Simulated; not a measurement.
# Mn5P4, a composed functional: a self-consistent calculation at fixed positions

Program: an electronic-structure code (development build), plane waves with its own PAW datasets. The system is an isolated atom, molecule or cluster in a periodic box.

## Input

Lengths are in Å, energies in eV and positions fractional. Keys for the starting density, mixing and convergence are left out.

```yaml
crystal:
  lattice:
    - [11.884121, 0.0, 0.0]
    - [0.0, 13.368246, 0.0]
    - [0.0, 0.0, 12.745887]
  atoms:
    - { symbol: Mn, position: [0.536722461, 0.698294083, 0.577252885], spin: 4.5 }
    - { symbol: P, position: [0.349112852, 0.623270338, 0.580332615] }
    - { symbol: Mn, position: [0.339383879, 0.463327425, 0.683562312], spin: 4.5 }
    - { symbol: P, position: [0.660616121, 0.587073394, 0.487432924] }
    - { symbol: Mn, position: [0.482018923, 0.503663358, 0.503946561], spin: 4.5 }
    - { symbol: Mn, position: [0.606729033, 0.547335379, 0.316437688], spin: 4.5 }
    - { symbol: P, position: [0.426253116, 0.448109528, 0.322572516] }
    - { symbol: P, position: [0.473541185, 0.344088037, 0.600101837] }
    - { symbol: Mn, position: [0.419583797, 0.301705917, 0.416880991], spin: 4.5 }
kpoints:
  mp_grid: { grid: [1, 1, 1], shift: [0.0, 0.0, 0.0] }
magnetization:
  spin_polarized: true
scf:
  occupations: { method: fermi_dirac }
hamiltonian:
  pseudopotentials: { kind: paw }
  xc: { exchange: r2scan, correlation: pbesol }
basis:
  ecutwfc: 500
```

## Result

- Free energy: -22579.1268 eV per cell, -2508.7919 eV per atom (its zero depends on the PAW datasets)
- Energy extrapolated to zero smearing: -22579.0360 eV per cell
- Valence electrons: 95
- k-points at the start of the run: 1
- Spin: collinear
- Total spin moment of the cell: about 23.0 μB

Electrons near each atom are the smooth valence density's integral over a sphere (radii in Å: Mn 1.40, P 1.39). The spheres may overlap, only waves up to 11 Å⁻¹ are summed, and the values aren't ionic charges. The spin moments are the program's own, from other spheres that don't overlap.

| Atom | Electrons | Spin moment, μB |
|---|---|---|
| Mn 1 | 13.87 | 4.24 |
| P 2 | 4.39 | -0.21 |
| Mn 3 | 13.76 | 4.38 |
| P 4 | 4.54 | -0.14 |
| Mn 5 | 14.25 | 3.69 |
| Mn 6 | 13.86 | 4.20 |
| P 7 | 4.44 | -0.19 |
| P 8 | 4.38 | -0.21 |
| Mn 9 | 13.90 | 4.11 |

Long-wave Fourier components of the smooth valence density, as its integral over the cell times exp(-iG·r), in electrons:

| h k l | d, Å | Re | Im |
|---|---|---|---|
| 0 1 0 | 13.368 | -67.0 | 1.61 |
| 0 0 1 | 12.746 | -67.0 | 0.41 |
| 1 0 0 | 11.884 | -74.5 | -11.4 |
| 0 1 1 | 9.225 | 37.7 | -1.72 |
| 0 1 -1 | 9.225 | 50.9 | -3.28 |
| 1 1 0 | 8.882 | 35.5 | 6.64 |
| 1 -1 0 | 8.882 | 66.1 | 8.78 |
| 1 0 1 | 8.692 | 69.1 | 9.27 |
| 1 0 -1 | 8.692 | 39.9 | 4.30 |
| 1 1 1 | 7.287 | -33.7 | -2.89 |
| 1 1 -1 | 7.287 | -15.3 | -1.99 |
| 1 -1 1 | 7.287 | -68.8 | -12.4 |
| 1 -1 -1 | 7.287 | -22.7 | 1.37 |
| 0 2 0 | 6.684 | 19.1 | -3.72 |

This state isn't known to be the ground state.
